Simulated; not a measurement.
# Fe2Li2Se2, a composed functional: a self-consistent calculation at fixed positions

Program: an electronic-structure code (development build), plane waves with its own PAW datasets. The cell is a known structure type with other elements put in, at an estimated volume. It was generated, and needn't be a real material.

## Input

Lengths are in Å, energies in eV and positions fractional. Keys for the starting density, mixing and convergence are left out.

```yaml
crystal:
  lattice:
    - [3.981969, 0.0, 0.0]
    - [0.0, 3.981969, 0.0]
    - [0.0, 0.0, 6.497806]
  atoms:
    - { symbol: Fe, position: [0.0, 0.0, 0.0] }
    - { symbol: Fe, position: [0.5, 0.5, 0.0] }
    - { symbol: Li, position: [0.5, 0.0, 0.76] }
    - { symbol: Li, position: [0.0, 0.5, 0.24] }
    - { symbol: Se, position: [0.5, 0.0, 0.24] }
    - { symbol: Se, position: [0.0, 0.5, 0.76] }
kpoints:
  mp_grid: { grid: [3, 3, 2], shift: [0, 0, 0] }
magnetization:
  spin_polarized: false
scf:
  occupations: { method: fermi_dirac }
hamiltonian:
  pseudopotentials: { kind: paw }
  xc:
    exchange: pbe
    correlation: pbe
    exx: { coeff: 0.41, omega: 0.139 }
basis:
  ecutwfc: 420
```

## Result

The hybrid ran on the mesh above. Its free energy and density were then corrected to a 5×5×3 mesh, by adding the change that a PBE run showed between the two meshes.

- Free energy: -20306.1677 eV per cell, -3384.3613 eV per atom (its zero depends on the PAW datasets)
- Valence electrons: 70
- k-points at the start of the run: 6
- Spin: not polarised

Electrons near each atom are the smooth valence density's integral over a sphere (radii in Å: Fe 1.40, Li 1.40, Se 1.40). The spheres may overlap, only waves up to 11 Å⁻¹ are summed, and the values aren't ionic charges.

| Atom | Electrons |
|---|---|
| Fe 1 | 15.76 |
| Fe 2 | 15.76 |
| Li 3 | 2.87 |
| Li 4 | 2.87 |
| Se 5 | 15.10 |
| Se 6 | 15.10 |

Long-wave Fourier components of the smooth valence density, as its integral over the cell times exp(-iG·r), in electrons:

| h k l | d, Å | Re | Im |
|---|---|---|---|
| 0 0 1 | 6.498 | 31.8 | 0.00 |
| 0 1 1 | 3.395 | 0.00 | -19.4 |
| 0 1 -1 | 3.395 | 0.00 | 19.4 |
| 1 0 1 | 3.395 | 0.00 | 19.4 |
| 1 0 -1 | 3.395 | 0.00 | -19.4 |
| 0 0 2 | 3.249 | -2.50 | 0.00 |
| 1 1 0 | 2.816 | -2.26 | 0.00 |
| 1 -1 0 | 2.816 | -2.26 | 0.00 |
| 1 1 1 | 2.583 | 19.4 | 0.00 |
| 1 1 -1 | 2.583 | 19.4 | 0.00 |
| 1 -1 1 | 2.583 | 19.4 | 0.00 |
| 1 -1 -1 | 2.583 | 19.4 | 0.00 |
| 0 1 2 | 2.517 | 0.00 | -1.76 |
| 0 1 -2 | 2.517 | 0.00 | 1.76 |

This state isn't known to be the ground state.
